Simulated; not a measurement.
# RbDyCs2F6, PBE: a self-consistent calculation at fixed positions

Program: an electronic-structure code (development build), plane waves with its own PAW datasets. The cell is disordered. It was generated, and needn't be a real material.

## Input

Lengths are in Å, energies in eV and positions fractional. Keys for the starting density, mixing and convergence are left out.

```yaml
crystal:
  lattice:
    - [5.070268, 1.040387, -1.011131]
    - [0.630537, 7.387998, -0.988775]
    - [-0.132109, 1.197713, 6.646422]
  atoms:
    - { symbol: Rb, position: [0.209206, 0.731173, 0.436593] }
    - { symbol: Dy, position: [0.199037, 0.366038, 0.122477] }
    - { symbol: Cs, position: [0.034264, 0.235391, 0.609243] }
    - { symbol: Cs, position: [0.75839, 0.837011, 0.842221] }
    - { symbol: F, position: [0.230141, 0.529239, 0.789718] }
    - { symbol: F, position: [0.507804, 0.319191, 0.830803] }
    - { symbol: F, position: [0.6134, 0.460242, 0.283486] }
    - { symbol: F, position: [0.349333, 0.040426, 0.323676] }
    - { symbol: F, position: [0.510236, 0.829372, 0.187189] }
    - { symbol: F, position: [0.680764, 0.435879, 0.0094] }
kpoints:
  mp_grid: { grid: [4, 3, 3], shift: [0.5, 0.5, 0.5] }
magnetization:
  spin_polarized: false
scf:
  occupations: { method: fermi_dirac }
  lower_state_search: "off"
hamiltonian:
  pseudopotentials: { kind: paw }
  xc: pbe
basis:
  ecutwfc: 420
```

## Result

- Free energy: -30061.9067 eV per cell, -3006.1907 eV per atom (its zero depends on the PAW datasets)
- Energy extrapolated to zero smearing: -30061.4141 eV per cell
- Valence electrons: 89
- k-points at the start of the run: 18
- Spin: not polarised

Electrons near each atom are the smooth valence density's integral over a sphere (radii in Å: Rb 1.40, Dy 1.40, Cs 1.40, F 0.96). The spheres may overlap, only waves up to 11 Å⁻¹ are summed, and the values aren't ionic charges.

| Atom | Electrons |
|---|---|
| Rb 1 | 7.47 |
| Dy 2 | 17.68 |
| Cs 3 | 6.70 |
| Cs 4 | 6.69 |
| F 5 | 6.69 |
| F 6 | 6.65 |
| F 7 | 6.64 |
| F 8 | 6.65 |
| F 9 | 6.64 |
| F 10 | 6.61 |

Long-wave Fourier components of the smooth valence density, as its integral over the cell times exp(-iG·r), in electrons:

| h k l | d, Å | Re | Im |
|---|---|---|---|
| 0 1 0 | 7.096 | -21.0 | -11.8 |
| 0 0 1 | 6.619 | 14.2 | -11.9 |
| 0 1 1 | 5.106 | -15.4 | -9.26 |
| 1 0 0 | 4.933 | -11.4 | -17.8 |
| 1 1 0 | 4.820 | -8.62 | 1.49 |
| 0 1 -1 | 4.612 | -14.7 | -8.74 |
| 1 0 -1 | 4.386 | 3.02 | -4.53 |
| 1 1 -1 | 4.143 | 6.14 | -0.44 |
| 1 1 1 | 3.689 | -26.4 | 15.5 |
| 1 0 1 | 3.631 | -14.5 | 11.7 |
| 1 -1 0 | 3.560 | 5.96 | 6.42 |
| 0 2 0 | 3.548 | 0.69 | 27.1 |
| 1 2 0 | 3.436 | -8.73 | -6.19 |
| 1 -1 -1 | 3.421 | 11.6 | 4.61 |

This state isn't known to be the ground state.
